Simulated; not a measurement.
# Tl3Er3Pd3, PBE: a self-consistent calculation at fixed positions

Program: an electronic-structure code (development build), plane waves with its own PAW datasets. The cell is strained, with displaced atoms. It was generated, and needn't be a real material.

## Input

Lengths are in Å, energies in eV and positions fractional. Keys for the starting density, mixing and convergence are left out.

```yaml
crystal:
  lattice:
    - [7.936048, 0.123105, -0.090133]
    - [-3.861412, 6.639287, -0.002827]
    - [-0.043211, -0.026512, 3.71159]
  atoms:
    - { symbol: Tl, position: [0.25024, 0.995128, 0.043895] }
    - { symbol: Tl, position: [0.751109, 0.738994, 0.987168] }
    - { symbol: Tl, position: [0.995849, 0.238048, 0.002662] }
    - { symbol: Er, position: [0.578576, 0.992176, 0.508309] }
    - { symbol: Er, position: [0.420217, 0.41463, 0.544986] }
    - { symbol: Er, position: [0.996064, 0.583765, 0.50088] }
    - { symbol: Pd, position: [0.333495, 0.663067, 0.987057] }
    - { symbol: Pd, position: [0.684841, 0.357911, 0.024283] }
    - { symbol: Pd, position: [0.996809, 0.998973, 0.48316] }
kpoints:
  mp_grid: { grid: [3, 3, 5], shift: [0.0, 0.5, 0.5] }
magnetization:
  spin_polarized: false
scf:
  occupations: { method: fermi_dirac }
  lower_state_search: "off"
hamiltonian:
  pseudopotentials: { kind: paw }
  xc: pbe
basis:
  ecutwfc: 420
```

## Result

- Free energy: -91514.1076 eV per cell, -10168.2342 eV per atom (its zero depends on the PAW datasets)
- Energy extrapolated to zero smearing: -91513.2448 eV per cell
- Valence electrons: 159
- k-points at the start of the run: 23
- Spin: not polarised

Electrons near each atom are the smooth valence density's integral over a sphere (radii in Å: Tl 1.40, Er 1.40, Pd 1.40). The spheres may overlap, only waves up to 11 Å⁻¹ are summed, and the values aren't ionic charges.

| Atom | Electrons |
|---|---|
| Tl 1 | 11.45 |
| Tl 2 | 11.49 |
| Tl 3 | 11.47 |
| Er 4 | 19.98 |
| Er 5 | 20.02 |
| Er 6 | 20.03 |
| Pd 7 | 17.31 |
| Pd 8 | 17.35 |
| Pd 9 | 17.53 |

Long-wave Fourier components of the smooth valence density, as its integral over the cell times exp(-iG·r), in electrons:

| h k l | d, Å | Re | Im |
|---|---|---|---|
| 1 0 0 | 6.920 | -2.06 | 1.84 |
| 1 -1 0 | 6.734 | -1.75 | -1.61 |
| 0 1 0 | 6.698 | -5.51 | 2.51 |
| 2 -1 0 | 3.966 | 13.2 | -14.3 |
| 1 1 0 | 3.944 | 12.1 | 8.67 |
| 1 -2 0 | 3.840 | 10.6 | 19.0 |
| 0 0 1 | 3.711 | -10.2 | 1.39 |
| 2 0 0 | 3.460 | 22.7 | 3.77 |
| 2 -2 0 | 3.367 | 20.7 | -0.77 |
| 0 2 0 | 3.349 | 27.2 | 1.22 |
| 1 0 -1 | 3.307 | -6.57 | 5.81 |
| 1 -1 -1 | 3.267 | -0.33 | -3.09 |
| 0 1 -1 | 3.265 | -7.75 | 5.94 |
| 1 0 1 | 3.234 | -3.21 | -5.34 |

This state isn't known to be the ground state.
